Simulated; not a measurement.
# N2Cu4, a composed functional: a self-consistent calculation at fixed positions

Program: an electronic-structure code (development build), plane waves with its own PAW datasets. The cell is a known structure type with other elements put in, at an estimated volume. It was generated, and needn't be a real material.

## Input

Lengths are in Å, energies in eV and positions fractional. Keys for the starting density, mixing and convergence are left out.

```yaml
crystal:
  lattice:
    - [0.0, 3.96991449, 3.96991449]
    - [3.96991449, 0.0, 3.96991449]
    - [3.96991449, 3.96991449, 0.0]
  atoms:
    - { symbol: "N", position: [0.0, 0.0, 0.0] }
    - { symbol: "N", position: [0.25, 0.25, 0.25] }
    - { symbol: Cu, position: [0.125, 0.125, 0.125] }
    - { symbol: Cu, position: [0.625, 0.125, 0.125] }
    - { symbol: Cu, position: [0.125, 0.125, 0.625] }
    - { symbol: Cu, position: [0.125, 0.625, 0.125] }
kpoints:
  mp_grid: { grid: [2, 2, 2], shift: [0, 0, 0] }
magnetization:
  spin_polarized: false
scf:
  occupations: { method: fermi_dirac, width: 0.0694 }
hamiltonian:
  pseudopotentials: { kind: paw }
  xc:
    exchange: pbe
    correlation: pbe
    exx: { coeff: 0.41, omega: 0.183 }
basis:
  ecutwfc: 420
```

## Result

The hybrid ran on the mesh above. Its free energy and density were then corrected to a 4×4×4 mesh, by adding the change that a PBE run showed between the two meshes.

- Free energy: -27255.9330 eV per cell, -4542.6555 eV per atom (its zero depends on the PAW datasets)
- Valence electrons: 86
- k-points at the start of the run: 3
- Spin: not polarised

Electrons near each atom are the smooth valence density's integral over a sphere (radii in Å: N 1.02, Cu 1.40). The spheres may overlap, only waves up to 11 Å⁻¹ are summed, and the values aren't ionic charges.

| Atom | Electrons |
|---|---|
| N 1 | 5.54 |
| N 2 | 5.54 |
| Cu 3 | 19.55 |
| Cu 4 | 19.55 |
| Cu 5 | 19.55 |
| Cu 6 | 19.55 |

Long-wave Fourier components of the smooth valence density, as its integral over the cell times exp(-iG·r), in electrons:

| h k l | d, Å | Re | Im |
|---|---|---|---|
| 0 0 1 | 4.584 | 28.0 | -28.0 |
| 0 1 0 | 4.584 | 28.0 | -28.0 |
| 1 0 0 | 4.584 | 28.0 | -28.0 |
| 1 1 1 | 4.584 | 28.0 | 28.0 |
| 0 1 -1 | 2.807 | 6.65 | 0.00 |
| 1 0 -1 | 2.807 | 6.65 | 0.00 |
| 1 1 2 | 2.807 | 6.65 | 0.00 |
| 1 2 1 | 2.807 | 6.65 | 0.00 |
| 1 -1 0 | 2.807 | 6.65 | 0.00 |
| 2 1 1 | 2.807 | 6.65 | 0.00 |
| 0 1 2 | 2.394 | -15.5 | -15.5 |
| 0 2 1 | 2.394 | -15.5 | -15.5 |
| 1 0 2 | 2.394 | -15.5 | -15.5 |
| 1 1 -1 | 2.394 | -15.5 | 15.5 |

This state isn't known to be the ground state.
